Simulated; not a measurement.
# Si4Te8, PBE: a self-consistent calculation at fixed positions

Program: an electronic-structure code (development build), plane waves with its own PAW datasets. The cell is a known structure type with other elements put in, then strained and with its atoms displaced. It was generated, and needn't be a real material.

## Input

Lengths are in Å, energies in eV and positions fractional. Keys for the starting density, mixing and convergence are left out.

```yaml
crystal:
  lattice:
    - [6.897756, -0.329582, -0.202335]
    - [-0.330497, 7.005094, 0.04594]
    - [-2.952723, 0.174877, 6.624534]
  atoms:
    - { symbol: Si, position: [0.293314, 0.992102, 0.282304] }
    - { symbol: Si, position: [0.715302, 0.510893, 0.191337] }
    - { symbol: Si, position: [0.719691, 0.978209, 0.705985] }
    - { symbol: Si, position: [0.302015, 0.500663, 0.77066] }
    - { symbol: Te, position: [0.335866, 0.380883, 0.161271] }
    - { symbol: Te, position: [0.66285, 0.870333, 0.281873] }
    - { symbol: Te, position: [0.650686, 0.619026, 0.780531] }
    - { symbol: Te, position: [0.346788, 0.105522, 0.687919] }
    - { symbol: Te, position: [0.123624, 0.627899, 0.3697] }
    - { symbol: Te, position: [0.863217, 0.107716, 0.120249] }
    - { symbol: Te, position: [0.882386, 0.389162, 0.649408] }
    - { symbol: Te, position: [0.172955, 0.895114, 0.892433] }
kpoints:
  mp_grid: { grid: [3, 3, 3], shift: [0.0, 0.0, 0.5] }
magnetization:
  spin_polarized: false
scf:
  occupations: { method: fermi_dirac }
  lower_state_search: "off"
hamiltonian:
  pseudopotentials: { kind: paw }
  xc: pbe
basis:
  ecutwfc: 420
```

## Result

- Free energy: -58378.1611 eV per cell, -4864.8468 eV per atom (its zero depends on the PAW datasets)
- Energy extrapolated to zero smearing: -58378.0637 eV per cell
- Valence electrons: 144
- k-points at the start of the run: 14
- Spin: not polarised

Electrons near each atom are the smooth valence density's integral over a sphere (radii in Å: Si 1.40, Te 1.40). The spheres may overlap, only waves up to 11 Å⁻¹ are summed, and the values aren't ionic charges.

| Atom | Electrons |
|---|---|
| Si 1 | 3.11 |
| Si 2 | 3.13 |
| Si 3 | 3.07 |
| Si 4 | 3.24 |
| Te 5 | 14.09 |
| Te 6 | 14.16 |
| Te 7 | 14.23 |
| Te 8 | 14.13 |
| Te 9 | 14.12 |
| Te 10 | 14.11 |
| Te 11 | 14.08 |
| Te 12 | 14.14 |

Long-wave Fourier components of the smooth valence density, as its integral over the cell times exp(-iG·r), in electrons:

| h k l | d, Å | Re | Im |
|---|---|---|---|
| 0 1 0 | 6.981 | 1.59 | 3.28 |
| 0 0 1 | 6.535 | 5.25 | 1.42 |
| 1 0 0 | 6.202 | 2.41 | -2.24 |
| 1 0 -1 | 5.966 | -3.17 | 0.79 |
| 1 -1 0 | 4.837 | 2.05 | 0.00 |
| 0 1 1 | 4.792 | 15.5 | -5.62 |
| 0 1 -1 | 4.750 | 8.82 | -0.39 |
| 1 -1 -1 | 4.743 | -13.6 | 5.77 |
| 1 1 0 | 4.459 | -6.16 | -4.06 |
| 1 1 -1 | 4.353 | -19.0 | 1.62 |
| 1 0 1 | 3.760 | -0.91 | -4.78 |
| 1 0 -2 | 3.603 | 4.42 | -11.9 |
| 0 2 0 | 3.491 | 15.8 | 0.39 |
| 2 0 -1 | 3.435 | -2.99 | 2.53 |

This state isn't known to be the ground state.
